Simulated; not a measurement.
# ZrInAu2, a composed functional: a self-consistent calculation at fixed positions

Program: an electronic-structure code (development build), plane waves with its own PAW datasets. The cell is strained, with displaced atoms. It was generated, and needn't be a real material.

## Input

Lengths are in Å, energies in eV and positions fractional. Keys for the starting density, mixing and convergence are left out.

```yaml
crystal:
  lattice:
    - [0.03414, 3.325943, 3.188532]
    - [3.298073, -0.035274, 3.257947]
    - [3.345061, 3.442346, -0.082263]
  atoms:
    - { symbol: Zr, position: [0.538602, 0.558502, 0.47319] }
    - { symbol: In, position: [0.021845, 0.004588, 0.99968] }
    - { symbol: Au, position: [0.270388, 0.283406, 0.215286] }
    - { symbol: Au, position: [0.741626, 0.727382, 0.788319] }
kpoints:
  mp_grid: { grid: [5, 5, 5], shift: [0.5, 0.5, 0.5] }
magnetization:
  spin_polarized: false
scf:
  occupations: { method: fermi_dirac }
  lower_state_search: "off"
hamiltonian:
  pseudopotentials: { kind: paw }
  xc: { exchange: r2scan, correlation: pbesol }
basis:
  ecutwfc: 500
```

## Result

- Free energy: -36179.1265 eV per cell, -9044.7816 eV per atom (its zero depends on the PAW datasets)
- Energy extrapolated to zero smearing: -36179.1086 eV per cell
- Valence electrons: 63
- k-points at the start of the run: 63
- Spin: not polarised

Electrons near each atom are the smooth valence density's integral over a sphere (radii in Å: Zr 1.40, In 1.40, Au 1.40). The spheres may overlap, only waves up to 11 Å⁻¹ are summed, and the values aren't ionic charges.

| Atom | Electrons |
|---|---|
| Zr 1 | 10.08 |
| In 2 | 11.65 |
| Au 3 | 18.11 |
| Au 4 | 18.14 |

Long-wave Fourier components of the smooth valence density, as its integral over the cell times exp(-iG·r), in electrons:

| h k l | d, Å | Re | Im |
|---|---|---|---|
| 0 0 1 | 3.929 | 8.12 | -1.37 |
| 0 1 0 | 3.857 | -2.82 | 2.64 |
| 1 1 1 | 3.802 | 3.23 | 1.66 |
| 1 0 0 | 3.752 | -0.75 | 0.65 |
| 1 0 1 | 3.398 | -10.7 | -0.37 |
| 0 1 1 | 3.304 | -10.8 | -0.39 |
| 1 1 0 | 3.262 | -11.0 | -3.36 |
| 0 1 -1 | 2.409 | 26.8 | -2.77 |
| 1 1 2 | 2.398 | 28.1 | -3.82 |
| 1 -1 0 | 2.341 | 27.8 | -0.17 |
| 1 0 -1 | 2.325 | 26.3 | -2.85 |
| 1 2 1 | 2.318 | 25.6 | -6.04 |
| 2 1 1 | 2.302 | 25.8 | -6.30 |
| 1 0 2 | 2.077 | -3.78 | -0.68 |

This state isn't known to be the ground state.
